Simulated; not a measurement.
# Ge8Li8, r2SCAN: a self-consistent calculation at fixed positions

Program: an electronic-structure code (development build), plane waves with its own PAW datasets. The cell matches entry 4030886 of the Crystallography Open Database, at 0.982 times its volume per atom.

## Input

Lengths are in Å, energies in eV and positions fractional. Keys for the starting density, mixing and convergence are left out.

```yaml
crystal:
  lattice:
    - [0.0, 0.0, 5.748882]
    - [4.852359, -4.852359, 2.874441]
    - [4.852359, 4.852359, -2.874441]
  atoms:
    - { symbol: Ge, position: [0.5556, 0.1592, 0.0556] }
    - { symbol: Ge, position: [0.2148, 0.4444, 0.1592] }
    - { symbol: Ge, position: [0.1592, 0.3408, 0.4444] }
    - { symbol: Ge, position: [0.0, 0.0556, 0.3408] }
    - { symbol: Ge, position: [0.4444, 0.8408, 0.9444] }
    - { symbol: Ge, position: [0.7852, 0.5556, 0.8408] }
    - { symbol: Ge, position: [0.8408, 0.6592, 0.5556] }
    - { symbol: Ge, position: [0.0, 0.9444, 0.6592] }
    - { symbol: Li, position: [0.957, 0.195, 0.957] }
    - { symbol: Li, position: [0.652, 0.543, 0.195] }
    - { symbol: Li, position: [0.695, 0.305, 0.543] }
    - { symbol: Li, position: [0.5, 0.957, 0.305] }
    - { symbol: Li, position: [0.043, 0.805, 0.043] }
    - { symbol: Li, position: [0.348, 0.457, 0.805] }
    - { symbol: Li, position: [0.305, 0.695, 0.457] }
    - { symbol: Li, position: [0.5, 0.043, 0.695] }
kpoints:
  mp_grid: { grid: [4, 3, 3], shift: [0.0, 0.5, 0.5] }
magnetization:
  spin_polarized: false
scf:
  occupations: { method: gaussian, width: 0.0158 }
  lower_state_search: "off"
hamiltonian:
  pseudopotentials: { kind: paw }
  xc: r2scan
basis:
  ecutwfc: 500
```

## Result

- Free energy: -36069.1299 eV per cell, -2254.3206 eV per atom (its zero depends on the PAW datasets)
- Energy extrapolated to zero smearing: -36069.1299 eV per cell
- Valence electrons: 136
- k-points at the start of the run: 19
- Spin: not polarised

Electrons near each atom are the smooth valence density's integral over a sphere (radii in Å: Ge 1.40, Li 1.40). The spheres may overlap, only waves up to 11 Å⁻¹ are summed, and the values aren't ionic charges.

| Atom | Electrons |
|---|---|
| Ge 1 | 13.04 |
| Ge 2 | 13.04 |
| Ge 3 | 13.04 |
| Ge 4 | 13.04 |
| Ge 5 | 13.04 |
| Ge 6 | 13.04 |
| Ge 7 | 13.04 |
| Ge 8 | 13.04 |
| Li 9 | 2.71 |
| Li 10 | 2.71 |
| Li 11 | 2.71 |
| Li 12 | 2.71 |
| Li 13 | 2.71 |
| Li 14 | 2.71 |
| Li 15 | 2.71 |
| Li 16 | 2.71 |

Long-wave Fourier components of the smooth valence density, as its integral over the cell times exp(-iG·r), in electrons:

| h k l | d, Å | Re | Im |
|---|---|---|---|
| 1 0 0 | 4.946 | 15.0 | 0.00 |
| 1 0 -1 | 4.946 | -15.0 | 0.00 |
| 1 1 0 | 4.946 | -15.0 | 0.00 |
| 1 1 -1 | 4.946 | -15.0 | 0.00 |
| 0 1 1 | 4.852 | -22.7 | 0.00 |
| 0 1 -1 | 4.852 | 22.7 | 0.00 |
| 1 2 0 | 3.464 | 51.6 | 0.00 |
| 1 2 -1 | 3.464 | 10.8 | 0.00 |
| 1 -1 0 | 3.464 | 10.8 | 0.00 |
| 1 0 1 | 3.464 | -51.6 | 0.00 |
| 1 0 -2 | 3.464 | -10.8 | 0.00 |
| 1 1 1 | 3.464 | 10.8 | 0.00 |
| 1 1 -2 | 3.464 | -51.6 | 0.00 |
| 1 -1 -1 | 3.464 | -51.6 | 0.00 |

This state isn't known to be the ground state.
